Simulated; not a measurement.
# AsRh2, r2SCAN: a self-consistent calculation at fixed positions

Program: an electronic-structure code (development build), plane waves with its own PAW datasets. The cell is a known structure type with other elements put in, at an estimated volume. It was generated, and needn't be a real material.

## Input

Lengths are in Å, energies in eV and positions fractional. Keys for the starting density, mixing and convergence are left out.

```yaml
crystal:
  lattice:
    - [0.0, 2.80749965, 2.80749965]
    - [2.80749965, 0.0, 2.80749965]
    - [2.80749965, 2.80749965, 0.0]
  atoms:
    - { symbol: As, position: [0.0, 0.0, 0.0] }
    - { symbol: Rh, position: [0.25, 0.25, 0.25] }
    - { symbol: Rh, position: [0.75, 0.75, 0.75] }
kpoints:
  mp_grid: { grid: [6, 6, 6], shift: [0.0, 0.0, 0.0] }
magnetization:
  spin_polarized: false
scf:
  occupations: { method: fermi_dirac }
  lower_state_search: "off"
hamiltonian:
  pseudopotentials: { kind: paw }
  xc: r2scan
basis:
  ecutwfc: 500
```

## Result

- Free energy: -17696.6651 eV per cell, -5898.8884 eV per atom (its zero depends on the PAW datasets)
- Energy extrapolated to zero smearing: -17696.6471 eV per cell
- Valence electrons: 49
- k-points at the start of the run: 16
- Spin: not polarised

Electrons near each atom are the smooth valence density's integral over a sphere (radii in Å: As 1.40, Rh 1.40). The spheres may overlap, only waves up to 11 Å⁻¹ are summed, and the values aren't ionic charges.

| Atom | Electrons |
|---|---|
| As 1 | 14.92 |
| Rh 2 | 16.61 |
| Rh 3 | 16.61 |

Long-wave Fourier components of the smooth valence density, as its integral over the cell times exp(-iG·r), in electrons:

| h k l | d, Å | Re | Im |
|---|---|---|---|
| 0 0 1 | 3.242 | 10.5 | 0.00 |
| 0 1 0 | 3.242 | 10.5 | 0.00 |
| 1 0 0 | 3.242 | 10.5 | 0.00 |
| 1 1 1 | 3.242 | 10.5 | 0.00 |
| 0 1 1 | 2.808 | -10.6 | 0.00 |
| 1 0 1 | 2.808 | -10.6 | 0.00 |
| 1 1 0 | 2.808 | -10.6 | 0.00 |
| 1 2 1 | 1.985 | 20.3 | 0.00 |
| 2 1 1 | 1.985 | 20.3 | 0.00 |
| 0 1 -1 | 1.985 | 20.3 | 0.00 |
| 1 0 -1 | 1.985 | 20.3 | 0.00 |
| 1 1 2 | 1.985 | 20.3 | 0.00 |
| 1 -1 0 | 1.985 | 20.3 | 0.00 |
| 0 1 2 | 1.693 | 5.85 | 0.00 |

This state isn't known to be the ground state.
